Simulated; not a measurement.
# ErB6, r2SCAN: a self-consistent calculation at fixed positions

Program: an electronic-structure code (development build), plane waves with its own PAW datasets. The cell is strained, with displaced atoms. It was generated, and needn't be a real material.

## Input

Lengths are in Å, energies in eV and positions fractional. Keys for the starting density, mixing and convergence are left out.

```yaml
crystal:
  lattice:
    - [4.084981, 0.11031, -0.064409]
    - [0.11031, 3.972756, -0.074723]
    - [-0.064409, -0.074723, 4.047978]
  atoms:
    - { symbol: Er, position: [0.992201, 0.028611, 9.0e-06] }
    - { symbol: B, position: [0.51011, 0.492153, 0.223164] }
    - { symbol: B, position: [0.48794, 0.51145, 0.793289] }
    - { symbol: B, position: [0.225855, 0.504106, 0.48134] }
    - { symbol: B, position: [0.789163, 0.508159, 0.529441] }
    - { symbol: B, position: [0.472323, 0.208953, 0.489173] }
    - { symbol: B, position: [0.505777, 0.796546, 0.497032] }
kpoints:
  mp_grid: { grid: [5, 5, 5], shift: [0.5, 0.0, 0.0] }
magnetization:
  spin_polarized: false
scf:
  occupations: { method: cold, width: 0.0235 }
  lower_state_search: standard
hamiltonian:
  pseudopotentials: { kind: paw }
  xc: r2scan
basis:
  ecutwfc: 500
```

## Result

- Free energy: -13037.7262 eV per cell, -1862.5323 eV per atom (its zero depends on the PAW datasets)
- Energy extrapolated to zero smearing: -13037.7271 eV per cell
- Valence electrons: 40
- k-points at the start of the run: 63
- Spin: not polarised

Electrons near each atom are the smooth valence density's integral over a sphere (radii in Å: Er 1.40, B 1.15). The spheres may overlap, only waves up to 11 Å⁻¹ are summed, and the values aren't ionic charges.

| Atom | Electrons |
|---|---|
| Er 1 | 19.93 |
| B 2 | 4.05 |
| B 3 | 3.84 |
| B 4 | 4.10 |
| B 5 | 3.78 |
| B 6 | 4.05 |
| B 7 | 4.04 |

Long-wave Fourier components of the smooth valence density, as its integral over the cell times exp(-iG·r), in electrons:

| h k l | d, Å | Re | Im |
|---|---|---|---|
| 1 0 0 | 4.079 | 9.72 | 0.49 |
| 0 0 1 | 4.045 | 9.84 | -0.10 |
| 0 1 0 | 3.966 | 9.71 | -2.86 |
| 1 1 0 | 2.923 | 15.4 | -1.88 |
| 1 0 -1 | 2.916 | 16.2 | 0.74 |
| 0 1 -1 | 2.884 | 15.6 | -2.55 |
| 1 0 1 | 2.830 | 15.3 | 1.15 |
| 0 1 1 | 2.782 | 14.7 | -2.63 |
| 1 -1 0 | 2.770 | 15.0 | 3.16 |
| 1 1 -1 | 2.425 | 13.7 | -1.61 |
| 1 1 1 | 2.317 | 13.6 | -1.64 |
| 1 -1 1 | 2.290 | 12.5 | 2.63 |
| 1 -1 -1 | 2.280 | 12.4 | 2.71 |
| 2 0 0 | 2.039 | 11.7 | 1.34 |

This state isn't known to be the ground state.
